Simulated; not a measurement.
# Cu2Se2Fe2O2, r2SCAN +U: a self-consistent calculation at fixed positions

Program: an electronic-structure code (development build), plane waves with its own PAW datasets. The cell is a known structure type with other elements put in, then strained and with its atoms displaced. It was generated, and needn't be a real material.

## Input

Lengths are in Å, energies in eV and positions fractional. Keys for the starting density, mixing and convergence are left out.

```yaml
crystal:
  lattice:
    - [3.974214, -0.001984, 0.003981]
    - [-0.001984, 3.982291, -0.012318]
    - [0.009005, -0.027864, 9.071546]
  atoms:
    - { symbol: Cu, position: [0.755215, 0.267435, 0.51837], spin: 1.0 }
    - { symbol: Cu, position: [0.245666, 0.753039, 0.49796], spin: 1.0 }
    - { symbol: Se, position: [0.273982, 0.273957, 0.338547] }
    - { symbol: Se, position: [0.76413, 0.784118, 0.634194] }
    - { symbol: Fe, position: [0.207558, 0.793144, 0.976651], spin: -4.0 }
    - { symbol: Fe, position: [0.737184, 0.250324, 0.006342], spin: -4.0 }
    - { symbol: O, position: [0.16129, 0.265024, 0.933829] }
    - { symbol: O, position: [0.776976, 0.729143, 0.074325] }
kpoints:
  mp_grid: { grid: [5, 5, 2], shift: [0.5, 0.0, 0.5] }
magnetization:
  spin_polarized: true
scf:
  occupations: { method: fermi_dirac }
  lower_state_search: "off"
hamiltonian:
  pseudopotentials: { kind: paw }
  xc: r2scan
  hubbard:
    projectors: all-electron-ortho-atomic
    sites: [{ species: Cu, l: d, u: 5.79, j: 0.54 }]
basis:
  ecutwfc: 500
```

## Result

- Free energy: -34324.5654 eV per cell, -4290.5707 eV per atom (its zero depends on the PAW datasets)
- Energy extrapolated to zero smearing: -34324.4845 eV per cell
- Valence electrons: 114
- k-points at the start of the run: 25
- Spin: collinear
- Total spin moment of the cell: about -8.8 μB

Electrons near each atom are the smooth valence density's integral over a sphere (radii in Å: Cu 1.40, Se 1.40, Fe 1.40, O 0.95). The spheres may overlap, only waves up to 11 Å⁻¹ are summed, and the values aren't ionic charges. The spin moments are the program's own, from other spheres that don't overlap.

| Atom | Electrons | Spin moment, μB |
|---|---|---|
| Cu 1 | 18.81 | -0.03 |
| Cu 2 | 18.74 | -0.03 |
| Se 3 | 14.97 | -0.07 |
| Se 4 | 15.28 | -0.05 |
| Fe 5 | 15.42 | -3.42 |
| Fe 6 | 15.61 | -3.34 |
| O 7 | 5.74 | -0.33 |
| O 8 | 5.64 | -0.39 |

Long-wave Fourier components of the smooth valence density, as its integral over the cell times exp(-iG·r), in electrons:

| h k l | d, Å | Re | Im |
|---|---|---|---|
| 0 0 1 | 9.071 | -14.0 | 1.63 |
| 0 0 2 | 4.536 | 58.3 | -2.27 |
| 0 1 0 | 3.982 | 1.59 | -0.50 |
| 1 0 0 | 3.974 | 6.17 | 1.24 |
| 0 1 -1 | 3.655 | 17.9 | -6.27 |
| 1 0 1 | 3.643 | -10.3 | 3.07 |
| 0 1 1 | 3.638 | -12.0 | 1.41 |
| 1 0 -1 | 3.638 | 19.8 | -4.18 |
| 0 0 3 | 3.024 | 15.2 | 13.0 |
| 0 1 -2 | 3.002 | -17.9 | 5.14 |
| 1 0 2 | 2.992 | 39.9 | 3.53 |
| 1 0 -2 | 2.986 | -28.9 | 4.35 |
| 0 1 2 | 2.983 | 20.7 | 0.40 |
| 1 -1 0 | 2.814 | -20.0 | -5.54 |

This state isn't known to be the ground state.
